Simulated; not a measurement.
# SeTh, PBE: a self-consistent calculation at fixed positions

Program: an electronic-structure code (development build), plane waves with its own PAW datasets. The cell is a known structure type with other elements put in, at an estimated volume. It was generated, and needn't be a real material.

## Input

Lengths are in Å, energies in eV and positions fractional. Keys for the starting density, mixing and convergence are left out.

```yaml
crystal:
  lattice:
    - [0.0, 2.883721, 2.883721]
    - [2.883721, 0.0, 2.883721]
    - [2.883721, 2.883721, 0.0]
  atoms:
    - { symbol: Se, position: [0.5, 0.5, 0.5] }
    - { symbol: Th, position: [0.0, 0.0, 0.0] }
kpoints:
  mp_grid: { grid: [5, 5, 5], shift: [0.0, 0.0, 0.0] }
magnetization:
  spin_polarized: false
scf:
  occupations: { method: gaussian, width: 0.0173 }
  lower_state_search: "off"
hamiltonian:
  pseudopotentials: { kind: paw }
  xc: pbe
basis:
  ecutwfc: 420
```

## Result

- Free energy: -18705.6199 eV per cell, -9352.8099 eV per atom (its zero depends on the PAW datasets)
- Energy extrapolated to zero smearing: -18705.6187 eV per cell
- Valence electrons: 28
- k-points at the start of the run: 10
- Spin: not polarised

Electrons near each atom are the smooth valence density's integral over a sphere (radii in Å: Se 1.40, Th 1.40). The spheres may overlap, only waves up to 11 Å⁻¹ are summed, and the values aren't ionic charges.

| Atom | Electrons |
|---|---|
| Se 1 | 15.41 |
| Th 2 | 8.65 |

Long-wave Fourier components of the smooth valence density, as its integral over the cell times exp(-iG·r), in electrons:

| h k l | d, Å | Re | Im |
|---|---|---|---|
| 0 0 1 | 3.330 | -6.95 | 0.00 |
| 0 1 0 | 3.330 | -6.95 | 0.00 |
| 1 0 0 | 3.330 | -6.95 | 0.00 |
| 1 1 1 | 3.330 | -6.95 | 0.00 |
| 0 1 1 | 2.884 | 14.1 | 0.00 |
| 1 0 1 | 2.884 | 14.1 | 0.00 |
| 1 1 0 | 2.884 | 14.1 | 0.00 |
| 0 1 -1 | 2.039 | 9.10 | 0.00 |
| 1 0 -1 | 2.039 | 9.10 | 0.00 |
| 1 1 2 | 2.039 | 9.10 | 0.00 |
| 1 -1 0 | 2.039 | 9.10 | 0.00 |
| 1 2 1 | 2.039 | 9.10 | 0.00 |
| 2 1 1 | 2.039 | 9.10 | 0.00 |
| 0 1 2 | 1.739 | -6.30 | 0.00 |

This state isn't known to be the ground state.
